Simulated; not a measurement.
# Ba2Ni2F8, r2SCAN: a self-consistent calculation at fixed positions

Program: an electronic-structure code (development build), plane waves with its own PAW datasets. The cell is disordered. It was generated, and needn't be a real material.

## Input

Lengths are in Å, energies in eV and positions fractional. Keys for the starting density, mixing and convergence are left out.

```yaml
crystal:
  lattice:
    - [5.549263, -0.475536, 0.589173]
    - [0.036952, 5.081456, -0.035148]
    - [-0.573825, 0.606193, 6.485799]
  atoms:
    - { symbol: Ba, position: [0.842519, 0.292846, 0.501317] }
    - { symbol: Ba, position: [0.270811, 0.067719, 0.925257] }
    - { symbol: Ni, position: [0.753458, 0.860686, 0.129773] }
    - { symbol: Ni, position: [0.323533, 0.635444, 0.313424] }
    - { symbol: F, position: [0.400673, 0.935436, 0.535599] }
    - { symbol: F, position: [0.931704, 0.775152, 0.679254] }
    - { symbol: F, position: [0.648631, 0.77972, 0.462723] }
    - { symbol: F, position: [0.998466, 0.819417, 0.385979] }
    - { symbol: F, position: [0.513283, 0.531002, 0.041698] }
    - { symbol: F, position: [0.366593, 0.212001, 0.366372] }
    - { symbol: F, position: [0.614081, 0.715758, 0.749648] }
    - { symbol: F, position: [0.793648, 0.529624, 0.924407] }
kpoints:
  mp_grid: { grid: [3, 4, 3], shift: [0.5, 0.5, 0.0] }
magnetization:
  spin_polarized: false
scf:
  occupations: { method: fermi_dirac }
  lower_state_search: "off"
hamiltonian:
  pseudopotentials: { kind: paw }
  xc: r2scan
basis:
  ecutwfc: 500
```

## Result

- Free energy: -30085.6554 eV per cell, -2507.1379 eV per atom (its zero depends on the PAW datasets)
- Energy extrapolated to zero smearing: -30085.4183 eV per cell
- Valence electrons: 112
- k-points at the start of the run: 18
- Spin: not polarised

Electrons near each atom are the smooth valence density's integral over a sphere (radii in Å: Ba 1.40, Ni 1.38, F 0.96). The spheres may overlap, only waves up to 11 Å⁻¹ are summed, and the values aren't ionic charges.

| Atom | Electrons |
|---|---|
| Ba 1 | 7.29 |
| Ba 2 | 7.29 |
| Ni 3 | 17.11 |
| Ni 4 | 17.15 |
| F 5 | 6.70 |
| F 6 | 6.69 |
| F 7 | 6.73 |
| F 8 | 6.69 |
| F 9 | 6.70 |
| F 10 | 6.67 |
| F 11 | 6.64 |
| F 12 | 6.67 |

Long-wave Fourier components of the smooth valence density, as its integral over the cell times exp(-iG·r), in electrons:

| h k l | d, Å | Re | Im |
|---|---|---|---|
| 0 0 1 | 6.515 | -8.88 | -19.6 |
| 1 0 0 | 5.583 | -14.8 | 11.2 |
| 0 1 0 | 5.047 | 2.17 | 39.4 |
| 1 0 1 | 4.274 | -10.7 | 20.3 |
| 1 0 -1 | 4.205 | 8.44 | 5.52 |
| 0 1 1 | 4.168 | 3.27 | -1.33 |
| 1 -1 0 | 3.901 | 20.7 | 5.63 |
| 0 1 -1 | 3.833 | -13.2 | -3.14 |
| 1 1 0 | 3.604 | -8.67 | 0.37 |
| 1 -1 -1 | 3.432 | -2.47 | 1.18 |
| 1 -1 1 | 3.268 | 33.7 | -4.88 |
| 0 0 2 | 3.257 | 4.81 | 7.68 |
| 1 1 1 | 3.255 | 15.6 | -11.5 |
| 1 1 -1 | 3.062 | -22.3 | 7.33 |

This state isn't known to be the ground state.
